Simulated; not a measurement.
# SnH6Ti2O6, r2SCAN: a self-consistent calculation at fixed positions

Program: an electronic-structure code (development build), plane waves with its own PAW datasets. The cell is a known structure type with other elements put in, at an estimated volume. It was generated, and needn't be a real material.

## Input

Lengths are in Å, energies in eV and positions fractional. Keys for the starting density, mixing and convergence are left out.

```yaml
crystal:
  lattice:
    - [2.987405, 1.724775, 3.901301]
    - [-2.987405, 1.724775, 3.901301]
    - [0.0, -3.449559, 3.901301]
  atoms:
    - { symbol: Sn, position: [0.0, 0.0, 0.0] }
    - { symbol: H, position: [0.23731, 0.359005, 0.797866] }
    - { symbol: H, position: [0.797866, 0.23731, 0.359005] }
    - { symbol: H, position: [0.359005, 0.797866, 0.23731] }
    - { symbol: H, position: [0.76269, 0.640995, 0.202134] }
    - { symbol: H, position: [0.202134, 0.76269, 0.640995] }
    - { symbol: H, position: [0.640995, 0.202134, 0.76269] }
    - { symbol: Ti, position: [0.28715, 0.28715, 0.28715] }
    - { symbol: Ti, position: [0.71285, 0.71285, 0.71285] }
    - { symbol: O, position: [0.296, 0.1778, 0.7986] }
    - { symbol: O, position: [0.7986, 0.296, 0.1778] }
    - { symbol: O, position: [0.1778, 0.7986, 0.296] }
    - { symbol: O, position: [0.704, 0.8222, 0.2014] }
    - { symbol: O, position: [0.2014, 0.704, 0.8222] }
    - { symbol: O, position: [0.8222, 0.2014, 0.704] }
kpoints:
  mp_grid: { grid: [4, 4, 4], shift: [0.5, 0.5, 0.5] }
magnetization:
  spin_polarized: false
scf:
  occupations: { method: fermi_dirac, width: 0.1498 }
  lower_state_search: "off"
hamiltonian:
  pseudopotentials: { kind: paw }
  xc: r2scan
basis:
  ecutwfc: 500
```

## Result

- Free energy: -14545.7525 eV per cell, -969.7168 eV per atom (its zero depends on the PAW datasets)
- Energy extrapolated to zero smearing: -14545.4262 eV per cell
- Valence electrons: 80
- k-points at the start of the run: 12
- Spin: not polarised

Electrons near each atom are the smooth valence density's integral over a sphere (radii in Å: Sn 1.40, H 0.66, Ti 1.40, O 0.95). The spheres may overlap, only waves up to 11 Å⁻¹ are summed, and the values aren't ionic charges.

| Atom | Electrons |
|---|---|
| Sn 1 | 14.25 |
| H 2 | 1.32 |
| H 3 | 1.32 |
| H 4 | 1.32 |
| H 5 | 1.32 |
| H 6 | 1.32 |
| H 7 | 1.32 |
| Ti 8 | 10.62 |
| Ti 9 | 10.62 |
| O 10 | 6.09 |
| O 11 | 6.09 |
| O 12 | 6.09 |
| O 13 | 6.09 |
| O 14 | 6.09 |
| O 15 | 6.09 |

Long-wave Fourier components of the smooth valence density, as its integral over the cell times exp(-iG·r), in electrons:

| h k l | d, Å | Re | Im |
|---|---|---|---|
| 0 0 1 | 4.732 | 10.8 | 0.00 |
| 0 1 0 | 4.732 | 10.8 | 0.00 |
| 1 0 0 | 4.732 | 10.8 | 0.00 |
| 1 1 1 | 3.901 | 13.8 | 0.00 |
| 1 1 0 | 3.876 | 3.52 | 0.00 |
| 0 1 1 | 3.876 | 3.52 | 0.00 |
| 1 0 1 | 3.876 | 3.52 | 0.00 |
| 0 1 -1 | 2.987 | 12.6 | 0.00 |
| 1 0 -1 | 2.987 | 12.6 | 0.00 |
| 1 -1 0 | 2.987 | 12.6 | 0.00 |
| 1 1 2 | 2.547 | 6.53 | 0.00 |
| 1 2 1 | 2.547 | 6.53 | 0.00 |
| 2 1 1 | 2.547 | 6.53 | 0.00 |
| 1 1 -1 | 2.526 | 4.75 | 0.00 |

This state isn't known to be the ground state.
